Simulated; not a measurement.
# Cl2Ag4S4P, a composed functional: a self-consistent calculation at fixed positions

Program: an electronic-structure code (development build), plane waves with its own PAW datasets. The cell is a crystal's, with a point defect. It was generated, and needn't be a real material.

## Input

Lengths are in Å, energies in eV and positions fractional. Keys for the starting density, mixing and convergence are left out.

```yaml
crystal:
  lattice:
    - [-7.485137, 0.021013, -0.040351]
    - [0.034082, 0.065429, 6.475872]
    - [0.00124, 5.771674, 3.296188]
  atoms:
    - { symbol: Cl, position: [0.503731, 0.30018, 0.648636] }
    - { symbol: Cl, position: [0.496568, 0.931866, 0.345768] }
    - { symbol: Ag, position: [0.785063, 0.656917, 0.380783] }
    - { symbol: Ag, position: [0.238508, 0.05529, 0.626352] }
    - { symbol: Ag, position: [0.2062, 0.692418, 0.375147] }
    - { symbol: Ag, position: [0.757666, 0.040083, 0.617571] }
    - { symbol: S, position: [0.993137, 0.128937, 0.302789] }
    - { symbol: S, position: [0.99375, 0.434033, 0.704219] }
    - { symbol: S, position: [0.765252, 0.65791, 0.974132] }
    - { symbol: S, position: [0.221917, 0.650971, 0.02191] }
    - { symbol: P, position: [0.985954, 0.472159, 0.9921] }
kpoints:
  mp_grid: { grid: [3, 3, 3], shift: [0.0, 0.5, 0.5] }
magnetization:
  spin_polarized: false
scf:
  occupations: { method: fermi_dirac }
  lower_state_search: "off"
hamiltonian:
  pseudopotentials: { kind: paw }
  xc:
    exchange: { pbe: { weight: 1.0, kappa: 1.172, mu: 0.2031 } }
    correlation: lda
basis:
  ecutwfc: 420
```

## Result

- Free energy: -37177.4244 eV per cell, -3379.7659 eV per atom (its zero depends on the PAW datasets)
- Energy extrapolated to zero smearing: -37177.3076 eV per cell
- Valence electrons: 119
- k-points at the start of the run: 14
- Spin: not polarised

Electrons near each atom are the smooth valence density's integral over a sphere (radii in Å: Cl 1.28, Ag 1.40, S 1.32, P 1.39). The spheres may overlap, only waves up to 11 Å⁻¹ are summed, and the values aren't ionic charges.

| Atom | Electrons |
|---|---|
| Cl 1 | 6.20 |
| Cl 2 | 6.19 |
| Ag 3 | 17.90 |
| Ag 4 | 17.87 |
| Ag 5 | 17.95 |
| Ag 6 | 17.97 |
| S 7 | 5.37 |
| S 8 | 5.51 |
| S 9 | 5.50 |
| S 10 | 5.34 |
| P 11 | 5.33 |

Long-wave Fourier components of the smooth valence density, as its integral over the cell times exp(-iG·r), in electrons:

| h k l | d, Å | Re | Im |
|---|---|---|---|
| 1 0 0 | 7.485 | 14.0 | 1.12 |
| 0 0 1 | 5.738 | -44.7 | 0.22 |
| 0 1 1 | 5.689 | 9.65 | 15.7 |
| 0 1 0 | 5.591 | 10.2 | 18.3 |
| 1 0 1 | 4.566 | -0.26 | -4.70 |
| 1 -1 -1 | 4.543 | -1.51 | -0.12 |
| 1 0 -1 | 4.541 | 1.87 | 2.77 |
| 1 1 1 | 4.515 | -3.08 | -3.90 |
| 1 -1 0 | 4.505 | -9.34 | -7.81 |
| 1 1 0 | 4.453 | -8.89 | 1.96 |
| 2 0 0 | 3.742 | -42.1 | -1.60 |
| 0 1 2 | 3.323 | -41.5 | -22.4 |
| 0 1 -1 | 3.265 | -41.4 | -21.9 |
| 0 2 1 | 3.237 | -13.7 | 41.6 |

This state isn't known to be the ground state.
